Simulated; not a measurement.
# Ni2Mn2, PBE: a self-consistent calculation at fixed positions

Program: an electronic-structure code (development build), plane waves with its own PAW datasets. The cell is a known structure type with other elements put in, at an estimated volume. It was generated, and needn't be a real material.

## Input

Lengths are in Å, energies in eV and positions fractional. Keys for the starting density, mixing and convergence are left out.

```yaml
crystal:
  lattice:
    - [0.0, 2.79868723, 2.79868723]
    - [2.79868723, 0.0, 2.79868723]
    - [2.79868723, 2.79868723, 0.0]
  atoms:
    - { symbol: Ni, position: [0.0, 0.0, 0.0], spin: 1.18, spin_axis: [-0.96253, -0.26254, 0.06785] }
    - { symbol: Mn, position: [0.25, 0.25, 0.25], spin: 2.65, spin_axis: [0.2422, 0.23368, 0.94166] }
    - { symbol: Mn, position: [0.5, 0.5, 0.5], spin: 2.65, spin_axis: [0.66148, -0.7483, 0.04994] }
    - { symbol: Ni, position: [0.75, 0.75, 0.75], spin: 1.18, spin_axis: [-0.70721, -0.68847, 0.1608] }
kpoints:
  mp_grid: { grid: [6, 6, 6], shift: [0.0, 0.0, 0.0] }
magnetization:
  noncollinear: true
  spin_orbit: false
scf:
  occupations: { method: fermi_dirac }
hamiltonian:
  pseudopotentials: { kind: paw }
  xc: pbe
basis:
  ecutwfc: 420
```

## Result

The moments were held by a constraint that the input above leaves out: spin_locking {"lock_directions": true}.

- Free energy: -19476.7060 eV per cell, -4869.1765 eV per atom (its zero depends on the PAW datasets)
- Energy extrapolated to zero smearing: -19476.6104 eV per cell
- Valence electrons: 66
- k-points at the start of the run: 22
- Spin: spinor wavefunctions
- Total spin moment of the cell: about (2.0, -1.1, 2.2) μB

Electrons near each atom are the smooth valence density's integral over a sphere (radii in Å: Ni 1.38, Mn 1.40). The spheres may overlap, only waves up to 11 Å⁻¹ are summed, and the values aren't ionic charges. The spin moments are the program's own, under a smooth weight round each atom that overlaps its neighbours', so an atom can show some of a neighbour's spin and they needn't add up to the total.

| Atom | Electrons | Spin moment (x, y, z), μB |
|---|---|---|
| Ni 1 | 18.09 | 0.01, 0.01, 0.04 |
| Mn 2 | 14.97 | 0.54, 0.45, 1.97 |
| Mn 3 | 14.97 | 1.39, -1.55, 0.15 |
| Ni 4 | 18.09 | 0.02, -0.04, 0.00 |

Long-wave Fourier components of the smooth valence density, as the integral over the cell of the density times exp(-iG·r), in electrons:

| h k l | d, Å | Re | Im |
|---|---|---|---|
| 0 0 1 | 3.232 | 3.22 | 3.22 |
| 0 1 0 | 3.232 | 3.22 | 3.22 |
| 1 0 0 | 3.232 | 3.22 | 3.22 |
| 1 1 1 | 3.232 | 3.22 | -3.22 |
| 0 1 -1 | 1.979 | 35.4 | 0.00 |
| 1 0 -1 | 1.979 | 35.4 | 0.00 |
| 1 1 2 | 1.979 | 35.4 | 0.00 |
| 1 2 1 | 1.979 | 35.4 | 0.00 |
| 1 -1 0 | 1.979 | 35.4 | 0.00 |
| 2 1 1 | 1.979 | 35.4 | 0.00 |
| 0 1 2 | 1.688 | 2.79 | -2.79 |
| 0 2 1 | 1.688 | 2.79 | -2.79 |
| 1 0 2 | 1.688 | 2.79 | -2.79 |
| 1 1 -1 | 1.688 | 2.79 | 2.79 |
